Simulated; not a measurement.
# Cs4Si2As4, a composed functional: a self-consistent calculation at fixed positions

Program: an electronic-structure code (development build), plane waves with its own PAW datasets. The cell is a known structure type with other elements put in, at an estimated volume. It was generated, and needn't be a real material.

## Input

Lengths are in Å, energies in eV and positions fractional. Keys for the starting density, mixing and convergence are left out.

```yaml
crystal:
  lattice:
    - [0.0, 0.0, 6.70912]
    - [7.071449, -3.73088, 3.35456]
    - [7.071449, 3.73088, -3.35456]
  atoms:
    - { symbol: Cs, position: [0.34, 0.0129, 0.6929] }
    - { symbol: Cs, position: [0.66, 0.9871, 0.3071] }
    - { symbol: Cs, position: [0.16, 0.6929, 0.0129] }
    - { symbol: Cs, position: [0.84, 0.3071, 0.9871] }
    - { symbol: Si, position: [0.25, 0.5, 0.5] }
    - { symbol: Si, position: [0.75, 0.5, 0.5] }
    - { symbol: As, position: [0.3252, 0.773, 0.4234] }
    - { symbol: As, position: [0.6748, 0.227, 0.5766] }
    - { symbol: As, position: [0.1748, 0.4234, 0.773] }
    - { symbol: As, position: [0.8252, 0.5766, 0.227] }
kpoints:
  mp_grid: { grid: [2, 2, 2], shift: [0, 0, 0] }
magnetization:
  spin_polarized: false
scf:
  occupations: { method: fermi_dirac }
hamiltonian:
  pseudopotentials: { kind: paw }
  xc:
    exchange: pbe
    correlation: pbe
    exx: [{ coeff: 0.391, omega: 0.458 }, { coeff: 0.123 }]
basis:
  ecutwfc: 420
```

## Result

The hybrid ran on the mesh above. Its free energy and density were then corrected to a 4×3×3 mesh, by adding the change that a PBE run showed between the two meshes.

- Free energy: -43420.5366 eV per cell, -4342.0537 eV per atom (its zero depends on the PAW datasets)
- Valence electrons: 104
- k-points at the start of the run: 5
- Spin: not polarised

Electrons near each atom are the smooth valence density's integral over a sphere (radii in Å: Cs 1.40, Si 1.40, As 1.40). The spheres may overlap, only waves up to 11 Å⁻¹ are summed, and the values aren't ionic charges.

| Atom | Electrons |
|---|---|
| Cs 1 | 6.71 |
| Cs 2 | 6.71 |
| Cs 3 | 6.71 |
| Cs 4 | 6.71 |
| Si 5 | 3.13 |
| Si 6 | 3.13 |
| As 7 | 14.03 |
| As 8 | 14.03 |
| As 9 | 14.03 |
| As 10 | 14.03 |

Long-wave Fourier components of the smooth valence density, as its integral over the cell times exp(-iG·r), in electrons:

| h k l | d, Å | Re | Im |
|---|---|---|---|
| 0 1 1 | 7.071 | 17.0 | 0.00 |
| 0 0 1 | 6.600 | -17.6 | 0.00 |
| 0 1 0 | 6.600 | -17.6 | 0.00 |
| 1 2 0 | 4.077 | 24.8 | 0.00 |
| 1 0 -2 | 4.077 | -24.8 | 0.00 |
| 1 1 1 | 4.077 | -24.8 | 0.00 |
| 1 -1 -1 | 4.077 | 24.8 | 0.00 |
| 0 2 1 | 3.986 | -6.65 | 0.00 |
| 0 1 2 | 3.986 | -6.65 | 0.00 |
| 0 1 -1 | 3.731 | -30.8 | 0.00 |
| 0 2 2 | 3.536 | -45.3 | 0.00 |
| 2 1 -1 | 3.355 | 56.0 | 0.00 |
| 0 0 2 | 3.300 | -4.40 | 0.00 |
| 0 2 0 | 3.300 | -4.40 | 0.00 |

This state isn't known to be the ground state.
